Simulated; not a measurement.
# BrLaBi2O4, RPBE: a self-consistent calculation at fixed positions

Program: an electronic-structure code (development build), plane waves with its own PAW datasets. The cell is a known structure type with other elements put in, at an estimated volume. It was generated, and needn't be a real material.

## Input

Lengths are in Å, energies in eV and positions fractional. Keys for the starting density, mixing and convergence are left out.

```yaml
crystal:
  lattice:
    - [3.892835, 0.0, 0.0]
    - [0.0, 3.892835, 0.0]
    - [0.0, 0.0, 9.157386]
  atoms:
    - { symbol: Br, position: [0.0, 0.0, 0.5] }
    - { symbol: La, position: [0.0, 0.0, 0.0] }
    - { symbol: Bi, position: [0.5, 0.5, 0.7256] }
    - { symbol: Bi, position: [0.5, 0.5, 0.2744] }
    - { symbol: O, position: [0.5, 0.0, 0.841] }
    - { symbol: O, position: [0.0, 0.5, 0.841] }
    - { symbol: O, position: [0.5, 0.0, 0.159] }
    - { symbol: O, position: [0.0, 0.5, 0.159] }
kpoints:
  mp_grid: { grid: [5, 5, 2], shift: [0.0, 0.0, 0.5] }
magnetization:
  spin_polarized: false
scf:
  occupations: { method: fermi_dirac, width: 0.0131 }
  lower_state_search: "off"
hamiltonian:
  pseudopotentials: { kind: paw }
  xc: rpbe
basis:
  ecutwfc: 420
```

## Result

- Free energy: -36155.0497 eV per cell, -4519.3812 eV per atom (its zero depends on the PAW datasets)
- Energy extrapolated to zero smearing: -36155.0497 eV per cell
- Valence electrons: 72
- k-points at the start of the run: 6
- Spin: not polarised

Electrons near each atom are the smooth valence density's integral over a sphere (radii in Å: Br 1.40, La 1.40, Bi 1.40, O 0.95). The spheres may overlap, only waves up to 11 Å⁻¹ are summed, and the values aren't ionic charges.

| Atom | Electrons |
|---|---|
| Br 1 | 6.10 |
| La 2 | 8.39 |
| Bi 3 | 12.77 |
| Bi 4 | 12.77 |
| O 5 | 5.74 |
| O 6 | 5.74 |
| O 7 | 5.74 |
| O 8 | 5.74 |

Long-wave Fourier components of the smooth valence density, as its integral over the cell times exp(-iG·r), in electrons:

| h k l | d, Å | Re | Im |
|---|---|---|---|
| 0 0 1 | 9.157 | 11.7 | 0.00 |
| 0 0 2 | 4.579 | -18.0 | 0.00 |
| 0 1 0 | 3.893 | -9.41 | 0.00 |
| 1 0 0 | 3.893 | -9.41 | 0.00 |
| 0 1 1 | 3.583 | 4.49 | 0.00 |
| 0 1 -1 | 3.583 | 4.49 | 0.00 |
| 1 0 1 | 3.583 | 4.49 | 0.00 |
| 1 0 -1 | 3.583 | 4.49 | 0.00 |
| 0 0 3 | 3.053 | -9.81 | 0.00 |
| 0 1 2 | 2.966 | 21.6 | 0.00 |
| 0 1 -2 | 2.966 | 21.6 | 0.00 |
| 1 0 2 | 2.966 | 21.6 | 0.00 |
| 1 0 -2 | 2.966 | 21.6 | 0.00 |
| 1 1 0 | 2.753 | 3.01 | 0.00 |

This state isn't known to be the ground state.
